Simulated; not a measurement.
# Pd2SiDy, r2SCAN: a self-consistent calculation at fixed positions

Program: an electronic-structure code (development build), plane waves with its own PAW datasets. The cell is a known structure type with other elements put in, at an estimated volume. It was generated, and needn't be a real material.

## Input

Lengths are in Å, energies in eV and positions fractional. Keys for the starting density, mixing and convergence are left out.

```yaml
crystal:
  lattice:
    - [0.0, 3.177561, 3.177561]
    - [3.177561, 0.0, 3.177561]
    - [3.177561, 3.177561, 0.0]
  atoms:
    - { symbol: Pd, position: [0.25, 0.25, 0.25] }
    - { symbol: Pd, position: [0.75, 0.75, 0.75] }
    - { symbol: Si, position: [0.5, 0.5, 0.5] }
    - { symbol: Dy, position: [0.0, 0.0, 0.0] }
kpoints:
  mp_grid: { grid: [5, 5, 5], shift: [0.0, 0.0, 0.0] }
magnetization:
  spin_polarized: false
scf:
  occupations: { method: fermi_dirac }
  lower_state_search: "off"
hamiltonian:
  pseudopotentials: { kind: paw }
  xc: r2scan
basis:
  ecutwfc: 500
```

## Result

- Free energy: -25226.1409 eV per cell, -6306.5352 eV per atom (its zero depends on the PAW datasets)
- Energy extrapolated to zero smearing: -25225.9566 eV per cell
- Valence electrons: 60
- k-points at the start of the run: 10
- Spin: not polarised

Electrons near each atom are the smooth valence density's integral over a sphere (radii in Å: Pd 1.40, Si 1.40, Dy 1.40). The spheres may overlap, only waves up to 11 Å⁻¹ are summed, and the values aren't ionic charges.

| Atom | Electrons |
|---|---|
| Pd 1 | 17.50 |
| Pd 2 | 17.50 |
| Si 3 | 3.30 |
| Dy 4 | 18.17 |

Long-wave Fourier components of the smooth valence density, as the integral over the cell of the density times exp(-iG·r), in electrons:

| h k l | d, Å | Re | Im |
|---|---|---|---|
| 0 0 1 | 3.669 | 12.7 | 0.00 |
| 0 1 0 | 3.669 | 12.7 | 0.00 |
| 1 0 0 | 3.669 | 12.7 | 0.00 |
| 1 1 1 | 3.669 | 12.7 | 0.00 |
| 0 1 1 | 3.178 | -10.0 | 0.00 |
| 1 0 1 | 3.178 | -10.0 | 0.00 |
| 1 1 0 | 3.178 | -10.0 | 0.00 |
| 0 1 -1 | 2.247 | 27.4 | 0.00 |
| 1 0 -1 | 2.247 | 27.4 | 0.00 |
| 1 1 2 | 2.247 | 27.4 | 0.00 |
| 1 2 1 | 2.247 | 27.4 | 0.00 |
| 1 -1 0 | 2.247 | 27.4 | 0.00 |
| 2 1 1 | 2.247 | 27.4 | 0.00 |
| 0 1 2 | 1.916 | 8.24 | 0.00 |

A later search on this cell and these settings reached a state 69 meV per atom lower, so the state above isn't the ground state. Spin polarisation was switched off, and a magnetic state may lie much lower.
